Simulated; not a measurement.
# LaN, BLYP: a self-consistent calculation at fixed positions

Program: an electronic-structure code (development build), plane waves with its own PAW datasets. The cell is a known structure type with other elements put in, then strained and with its atoms displaced. It was generated, and needn't be a real material.

## Input

Lengths are in Å, energies in eV and positions fractional. Keys for the starting density, mixing and convergence are left out.

```yaml
crystal:
  lattice:
    - [-0.011818, 2.434704, 2.46881]
    - [2.415467, 0.004868, 2.452123]
    - [2.437114, 2.439665, -0.016779]
  atoms:
    - { symbol: La, position: [0.042187, 0.974566, 0.006752] }
    - { symbol: "N", position: [0.491431, 0.499735, 0.509595] }
kpoints:
  mp_grid: { grid: [6, 6, 6], shift: [0.5, 0.0, 0.0] }
magnetization:
  spin_polarized: false
scf:
  occupations: { method: fermi_dirac }
  lower_state_search: "off"
hamiltonian:
  pseudopotentials: { kind: paw }
  xc: blyp
basis:
  ecutwfc: 420
```

## Result

- Free energy: -6655.7751 eV per cell, -3327.8875 eV per atom (its zero depends on the PAW datasets)
- Energy extrapolated to zero smearing: -6655.7644 eV per cell
- Valence electrons: 16
- k-points at the start of the run: 108
- Spin: not polarised

Electrons near each atom are the smooth valence density's integral over a sphere (radii in Å: La 1.40, N 1.02). The spheres may overlap, only waves up to 11 Å⁻¹ are summed, and the values aren't ionic charges.

| Atom | Electrons |
|---|---|
| La 1 | 8.63 |
| N 2 | 5.01 |

Long-wave Fourier components of the smooth valence density, as its integral over the cell times exp(-iG·r), in electrons:

| h k l | d, Å | Re | Im |
|---|---|---|---|
| 0 0 1 | 2.840 | 0.32 | 0.05 |
| 1 0 0 | 2.832 | 0.18 | -1.18 |
| 1 1 1 | 2.814 | 0.25 | -0.53 |
| 0 1 0 | 2.807 | 0.23 | 0.58 |
| 1 1 0 | 2.469 | 5.75 | -0.11 |
| 1 0 1 | 2.435 | 5.51 | -0.81 |
| 0 1 1 | 2.432 | 5.60 | 0.13 |
| 1 0 -1 | 1.744 | 2.23 | 0.02 |
| 2 1 1 | 1.734 | 2.14 | -0.19 |
| 0 1 -1 | 1.734 | 2.18 | 0.22 |
| 1 1 2 | 1.724 | 2.14 | -0.22 |
| 1 2 1 | 1.721 | 2.14 | 0.00 |
| 1 -1 0 | 1.717 | 2.07 | -0.18 |
| 1 1 -1 | 1.491 | -0.90 | -0.15 |

This state isn't known to be the ground state.
